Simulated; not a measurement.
# Cs2Nd2Zn2Se6, a composed functional: a self-consistent calculation at fixed positions

Program: an electronic-structure code (development build), plane waves with its own PAW datasets. The cell is a known structure type with other elements put in, then strained and with its atoms displaced. It was generated, and needn't be a real material.

## Input

Lengths are in Å, energies in eV and positions fractional. Keys for the starting density, mixing and convergence are left out.

```yaml
crystal:
  lattice:
    - [4.308002, -0.013043, 0.019238]
    - [2.178313, -8.021966, -0.015642]
    - [-0.051064, -0.035973, -11.25889]
  atoms:
    - { symbol: Cs, position: [0.801451, 0.484743, 0.773589] }
    - { symbol: Cs, position: [0.217664, 0.476293, 0.242253] }
    - { symbol: Nd, position: [0.040182, 0.014819, 0.007025] }
    - { symbol: Nd, position: [0.045927, 0.986482, 0.506136] }
    - { symbol: Zn, position: [0.440347, 0.084623, 0.751437] }
    - { symbol: Zn, position: [0.543643, 0.919494, 0.251592] }
    - { symbol: Se, position: [0.317353, 0.272799, 0.928338] }
    - { symbol: Se, position: [0.642101, 0.739958, 0.427011] }
    - { symbol: Se, position: [0.590993, 0.732536, 0.058398] }
    - { symbol: Se, position: [0.410968, 0.240634, 0.570151] }
    - { symbol: Se, position: [0.126056, 0.855744, 0.724175] }
    - { symbol: Se, position: [0.928057, 0.118578, 0.252775] }
kpoints:
  mp_grid: { grid: [4, 3, 2], shift: [0.5, 0.5, 0.5] }
magnetization:
  spin_polarized: false
scf:
  occupations: { method: fermi_dirac }
  lower_state_search: "off"
hamiltonian:
  pseudopotentials: { kind: paw }
  xc:
    exchange: { pbe: { weight: 1.0, kappa: 1.252, mu: 0.2752 } }
    correlation: { pbe: { weight: 1.0, beta: 0.0647 } }
basis:
  ecutwfc: 420
```

## Result

- Free energy: -66007.0111 eV per cell, -5500.5843 eV per atom (its zero depends on the PAW datasets)
- Energy extrapolated to zero smearing: -66006.4508 eV per cell
- Valence electrons: 166
- k-points at the start of the run: 12
- Spin: not polarised

Electrons near each atom are the smooth valence density's integral over a sphere (radii in Å: Cs 1.40, Nd 1.40, Zn 1.40, Se 1.40). The spheres may overlap, only waves up to 11 Å⁻¹ are summed, and the values aren't ionic charges.

| Atom | Electrons |
|---|---|
| Cs 1 | 6.76 |
| Cs 2 | 6.72 |
| Nd 3 | 11.43 |
| Nd 4 | 11.50 |
| Zn 5 | 11.18 |
| Zn 6 | 11.14 |
| Se 7 | 15.10 |
| Se 8 | 15.06 |
| Se 9 | 14.99 |
| Se 10 | 15.06 |
| Se 11 | 15.06 |
| Se 12 | 15.08 |

Long-wave Fourier components of the smooth valence density, as its integral over the cell times exp(-iG·r), in electrons:

| h k l | d, Å | Re | Im |
|---|---|---|---|
| 0 0 1 | 11.258 | -0.71 | 0.60 |
| 0 1 0 | 8.015 | 45.5 | -0.39 |
| 0 1 1 | 6.549 | 7.01 | -4.89 |
| 0 1 -1 | 6.510 | -19.7 | -1.70 |
| 0 0 2 | 5.629 | -2.44 | -2.33 |
| 0 1 2 | 4.620 | -5.67 | -4.67 |
| 0 1 -2 | 4.593 | -9.92 | 8.28 |
| 1 1 0 | 4.167 | -13.1 | -11.0 |
| 1 0 0 | 4.154 | -13.2 | -11.1 |
| 0 2 0 | 4.008 | -16.3 | -0.71 |
| 1 1 -1 | 3.917 | 12.6 | -6.97 |
| 1 0 -1 | 3.910 | -25.5 | -3.41 |
| 1 1 1 | 3.899 | -18.0 | -8.85 |
| 1 0 1 | 3.884 | 27.3 | -6.13 |

This state isn't known to be the ground state.
